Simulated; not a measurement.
# Hg3Pd3Gd3, PBE: a self-consistent calculation at fixed positions

Program: an electronic-structure code (development build), plane waves with its own PAW datasets. The cell is a known structure type with other elements put in, then strained and with its atoms displaced. It was generated, and needn't be a real material.

## Input

Lengths are in Å, energies in eV and positions fractional. Keys for the starting density, mixing and convergence are left out.

```yaml
crystal:
  lattice:
    - [3.965212, 6.778933, -0.003052]
    - [-3.718248, 6.636347, -0.051227]
    - [0.023616, -0.015362, 3.827835]
  atoms:
    - { symbol: Hg, position: [0.235689, 0.757483, 0.006383] }
    - { symbol: Hg, position: [0.762731, 0.980841, 0.02366] }
    - { symbol: Hg, position: [0.977616, 0.234584, 0.971974] }
    - { symbol: Pd, position: [0.975231, 0.008909, 0.552365] }
    - { symbol: Pd, position: [0.366123, 0.305562, 0.959284] }
    - { symbol: Pd, position: [0.688592, 0.667068, 0.076871] }
    - { symbol: Gd, position: [0.599089, 0.431273, 0.445945] }
    - { symbol: Gd, position: [0.428803, 0.024556, 0.500208] }
    - { symbol: Gd, position: [0.028823, 0.543198, 0.550701] }
kpoints:
  mp_grid: { grid: [3, 3, 5], shift: [0.0, 0.5, 0.0] }
magnetization:
  spin_polarized: false
scf:
  occupations: { method: fermi_dirac }
  lower_state_search: "off"
hamiltonian:
  pseudopotentials: { kind: paw }
  xc: pbe
basis:
  ecutwfc: 420
```

## Result

- Free energy: -90338.7151 eV per cell, -10037.6350 eV per atom (its zero depends on the PAW datasets)
- Energy extrapolated to zero smearing: -90337.4058 eV per cell
- Valence electrons: 168
- k-points at the start of the run: 23
- Spin: not polarised

Electrons near each atom are the smooth valence density's integral over a sphere (radii in Å: Hg 1.40, Pd 1.40, Gd 1.40). The spheres may overlap, only waves up to 11 Å⁻¹ are summed, and the values aren't ionic charges.

| Atom | Electrons |
|---|---|
| Hg 1 | 18.65 |
| Hg 2 | 18.80 |
| Hg 3 | 18.86 |
| Pd 4 | 17.63 |
| Pd 5 | 17.41 |
| Pd 6 | 17.37 |
| Gd 7 | 15.89 |
| Gd 8 | 15.94 |
| Gd 9 | 15.86 |

Long-wave Fourier components of the smooth valence density, as its integral over the cell times exp(-iG·r), in electrons:

| h k l | d, Å | Re | Im |
|---|---|---|---|
| 1 0 0 | 6.773 | 8.47 | 7.62 |
| 1 1 0 | 6.704 | 6.15 | 3.78 |
| 0 1 0 | 6.560 | 9.10 | -4.66 |
| 2 1 0 | 3.926 | 23.2 | -6.43 |
| 1 -1 0 | 3.840 | 10.6 | 4.09 |
| 0 0 1 | 3.828 | 20.1 | 1.09 |
| 1 2 0 | 3.802 | 9.25 | 12.2 |
| 2 0 0 | 3.386 | 9.49 | 5.18 |
| 2 2 0 | 3.352 | 17.6 | -8.89 |
| 1 0 1 | 3.342 | 11.0 | 14.6 |
| 1 1 -1 | 3.336 | 7.52 | 3.05 |
| 0 1 -1 | 3.328 | -6.45 | -0.03 |
| 1 0 -1 | 3.322 | -11.5 | -11.1 |
| 1 1 1 | 3.312 | -4.11 | 1.63 |

This state isn't known to be the ground state.
